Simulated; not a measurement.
# Nb2O3Na2, LDA with spin-orbit coupling: a self-consistent calculation at fixed positions

Program: an electronic-structure code (development build), plane waves with its own PAW datasets. The cell is a crystal's, with a point defect. It was generated, and needn't be a real material.

## Input

Lengths are in Å, energies in eV and positions fractional. Keys for the starting density, mixing and convergence are left out.

```yaml
crystal:
  lattice:
    - [2.965975, 0.059667, -0.021498]
    - [-1.431314, 2.544548, 0.037439]
    - [-0.084732, 0.121472, 11.451796]
  atoms:
    - { symbol: Nb, position: [0.690669, 0.351824, 0.244687], spin: 1, spin_axis: [-0.0074, 0.01061, 0.99992] }
    - { symbol: Nb, position: [0.330926, 0.671361, 0.754783], spin: 1, spin_axis: [-0.0074, 0.01061, 0.99992] }
    - { symbol: O, position: [0.637641, 0.344495, 0.638846] }
    - { symbol: O, position: [0.294354, 0.643168, 0.361611] }
    - { symbol: O, position: [0.643712, 0.32772, 0.853277] }
    - { symbol: Na, position: [0.978839, 0.986784, 0.999353] }
    - { symbol: Na, position: [0.029783, 0.00777, 0.502463] }
kpoints:
  mp_grid: { grid: [7, 7, 2], shift: [0.5, 0.0, 0.5] }
magnetization:
  noncollinear: true
  spin_orbit: true
scf:
  occupations: { method: gaussian, width: 0.0651 }
hamiltonian:
  pseudopotentials: { kind: paw_fr }
  xc: lda
total_charge: -2
basis:
  ecutwfc: 420
```

## Result

- Free energy: -13464.6254 eV per cell, -1923.5179 eV per atom (its zero depends on the PAW datasets)
- Energy extrapolated to zero smearing: -13464.6194 eV per cell
- Valence electrons: 64
- k-points at the start of the run: 98
- Spin: spinor wavefunctions
- Total spin moment of the cell: about (-0.2, 0.0, -0.1) μB

Electrons near each atom are the smooth valence density's integral over a sphere (radii in Å: Nb 1.40, O 0.95, Na 1.40). The spheres may overlap, only waves up to 11 Å⁻¹ are summed, and the values aren't ionic charges. The spin moments are the program's own, under a smooth weight round each atom that overlaps its neighbours', so an atom can show some of a neighbour's spin and they needn't add up to the total.

| Atom | Electrons | Spin moment (x, y, z), μB |
|---|---|---|
| Nb 1 | 11.80 | -0.08, -0.01, -0.04 |
| Nb 2 | 12.33 | -0.01, 0.00, 0.00 |
| O 3 | 5.79 | 0.00, 0.00, 0.00 |
| O 4 | 5.77 | -0.01, 0.00, -0.01 |
| O 5 | 5.88 | 0.00, 0.00, 0.00 |
| Na 6 | 8.71 | -0.02, 0.00, -0.01 |
| Na 7 | 8.80 | 0.00, 0.00, 0.00 |

Long-wave Fourier components of the smooth valence density, as its integral over the cell times exp(-iG·r), in electrons:

| h k l | d, Å | Re | Im |
|---|---|---|---|
| 0 0 1 | 11.449 | -3.20 | 4.77 |
| 0 0 2 | 5.724 | -8.66 | 4.92 |
| 0 0 3 | 3.816 | 2.26 | 2.10 |
| 0 0 4 | 2.862 | 14.0 | -2.36 |
| 1 0 0 | 2.614 | 1.22 | 2.28 |
| 0 1 0 | 2.572 | -0.21 | -2.98 |
| 1 0 -1 | 2.550 | -1.60 | 8.09 |
| 1 0 1 | 2.547 | 3.13 | 0.71 |
| 1 -1 0 | 2.525 | 1.51 | -4.64 |
| 0 1 1 | 2.521 | 0.05 | -1.68 |
| 0 1 -1 | 2.498 | 3.26 | -0.63 |
| 1 -1 -1 | 2.478 | 2.02 | -0.33 |
| 1 -1 1 | 2.453 | 0.12 | -0.86 |
| 1 0 -2 | 2.380 | 13.1 | -0.21 |

This state isn't known to be the ground state.
